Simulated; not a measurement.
# S4N4O, PBE: a self-consistent calculation at fixed positions

Program: an electronic-structure code (development build), plane waves with its own PAW datasets. The cell is a crystal's, with a point defect. It was generated, and needn't be a real material.

## Input

Lengths are in Å, energies in eV and positions fractional. Keys for the starting density, mixing and convergence are left out.

```yaml
crystal:
  lattice:
    - [4.233308, -0.019928, 0.013843]
    - [-0.021427, 4.511909, -0.012246]
    - [1.637088, -0.027501, 7.309396]
  atoms:
    - { symbol: S, position: [0.160075, 0.382034, 0.179744] }
    - { symbol: S, position: [0.333459, 0.938939, 0.309286] }
    - { symbol: S, position: [0.821252, 0.630411, 0.822815] }
    - { symbol: S, position: [0.64427, 0.107443, 0.659098] }
    - { symbol: "N", position: [0.19786, 0.051653, 0.146826] }
    - { symbol: "N", position: [0.298365, 0.503478, 0.353943] }
    - { symbol: "N", position: [0.771743, 0.989413, 0.874549] }
    - { symbol: "N", position: [0.631036, 0.461062, 0.681305] }
    - { symbol: O, position: [0.765812, 0.255584, 0.025739] }
kpoints:
  mp_grid: { grid: [4, 4, 3], shift: [0.5, 0.0, 0.5] }
magnetization:
  spin_polarized: false
scf:
  occupations: { method: fermi_dirac }
  lower_state_search: "off"
hamiltonian:
  pseudopotentials: { kind: paw }
  xc: pbe
basis:
  ecutwfc: 420
```

## Result

- Free energy: -5698.5128 eV per cell, -633.1681 eV per atom (its zero depends on the PAW datasets)
- Energy extrapolated to zero smearing: -5698.4410 eV per cell
- Valence electrons: 50
- k-points at the start of the run: 24
- Spin: not polarised

Electrons near each atom are the smooth valence density's integral over a sphere (radii in Å: S 1.32, N 1.02, O 0.95). The spheres may overlap, only waves up to 11 Å⁻¹ are summed, and the values aren't ionic charges.

| Atom | Electrons |
|---|---|
| S 1 | 6.67 |
| S 2 | 5.99 |
| S 3 | 6.13 |
| S 4 | 5.86 |
| N 5 | 5.46 |
| N 6 | 4.84 |
| N 7 | 4.94 |
| N 8 | 5.17 |
| O 9 | 5.44 |

Long-wave Fourier components of the smooth valence density, as its integral over the cell times exp(-iG·r), in electrons:

| h k l | d, Å | Re | Im |
|---|---|---|---|
| 0 0 1 | 7.304 | 6.69 | -1.32 |
| 0 1 0 | 4.512 | 0.80 | -7.97 |
| 1 0 0 | 4.128 | -2.11 | 4.05 |
| 1 0 1 | 3.993 | -14.4 | 3.48 |
| 0 1 -1 | 3.848 | 6.36 | -3.23 |
| 0 1 1 | 3.829 | 1.57 | -5.39 |
| 0 0 2 | 3.652 | -7.50 | -1.43 |
| 1 0 -1 | 3.294 | 23.7 | 7.97 |
| 1 0 2 | 3.097 | 1.90 | 5.34 |
| 1 -1 0 | 3.058 | -2.12 | 0.20 |
| 1 1 0 | 3.033 | 3.37 | 0.62 |
| 1 -1 1 | 3.006 | 1.89 | 0.93 |
| 1 1 1 | 2.974 | -3.29 | -0.41 |
| 0 1 -2 | 2.846 | 8.96 | -2.71 |

This state isn't known to be the ground state.
